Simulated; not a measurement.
# TiCs2Cl6, r2SCAN: a self-consistent calculation at fixed positions

Program: an electronic-structure code (development build), plane waves with its own PAW datasets. The cell is strained, with displaced atoms. It was generated, and needn't be a real material.

## Input

Lengths are in Å, energies in eV and positions fractional. Keys for the starting density, mixing and convergence are left out.

```yaml
crystal:
  lattice:
    - [0.020857, 4.940876, 5.303632]
    - [4.962502, 0.033614, 5.290876]
    - [4.933227, 4.898843, 0.062889]
  atoms:
    - { symbol: Ti, position: [0.992951, 0.970024, 0.003075] }
    - { symbol: Cs, position: [0.271043, 0.24317, 0.233367] }
    - { symbol: Cs, position: [0.744508, 0.745856, 0.739493] }
    - { symbol: Cl, position: [0.772963, 0.258381, 0.190393] }
    - { symbol: Cl, position: [0.19756, 0.772167, 0.249467] }
    - { symbol: Cl, position: [0.239068, 0.782994, 0.745126] }
    - { symbol: Cl, position: [0.794951, 0.23436, 0.744081] }
    - { symbol: Cl, position: [0.23634, 0.231729, 0.756004] }
    - { symbol: Cl, position: [0.778049, 0.748497, 0.239058] }
kpoints:
  mp_grid: { grid: [3, 3, 3], shift: [0.0, 0.0, 0.0] }
magnetization:
  spin_polarized: false
scf:
  occupations: { method: fermi_dirac, width: 0.0645 }
  lower_state_search: "off"
hamiltonian:
  pseudopotentials: { kind: paw }
  xc: r2scan
basis:
  ecutwfc: 500
```

## Result

- Free energy: -20396.0680 eV per cell, -2266.2298 eV per atom (its zero depends on the PAW datasets)
- Energy extrapolated to zero smearing: -20396.0680 eV per cell
- Valence electrons: 72
- k-points at the start of the run: 14
- Spin: not polarised

Electrons near each atom are the smooth valence density's integral over a sphere (radii in Å: Ti 1.40, Cs 1.40, Cl 1.28). The spheres may overlap, only waves up to 11 Å⁻¹ are summed, and the values aren't ionic charges.

| Atom | Electrons |
|---|---|
| Ti 1 | 11.20 |
| Cs 2 | 6.69 |
| Cs 3 | 6.70 |
| Cl 4 | 6.25 |
| Cl 5 | 6.29 |
| Cl 6 | 6.29 |
| Cl 7 | 6.28 |
| Cl 8 | 6.23 |
| Cl 9 | 6.27 |

Long-wave Fourier components of the smooth valence density, as the integral over the cell of the density times exp(-iG·r), in electrons:

| h k l | d, Å | Re | Im |
|---|---|---|---|
| 1 1 1 | 5.849 | 15.7 | 2.14 |
| 1 0 0 | 5.819 | 15.3 | 0.42 |
| 0 1 0 | 5.799 | 12.8 | 1.54 |
| 0 0 1 | 5.755 | 12.6 | 0.33 |
| 1 1 0 | 5.265 | 8.47 | 0.38 |
| 0 1 1 | 4.937 | 9.14 | 0.32 |
| 1 0 1 | 4.903 | 9.28 | 0.82 |
| 1 2 1 | 3.619 | 7.17 | 4.09 |
| 2 1 1 | 3.615 | 8.42 | 1.97 |
| 1 0 -1 | 3.584 | 7.53 | 1.97 |
| 0 1 -1 | 3.562 | 6.73 | -1.58 |
| 1 -1 0 | 3.482 | 7.98 | -3.80 |
| 1 1 2 | 3.476 | 7.69 | 0.89 |
| 2 2 1 | 3.156 | 6.95 | 3.04 |

This state isn't known to be the ground state.
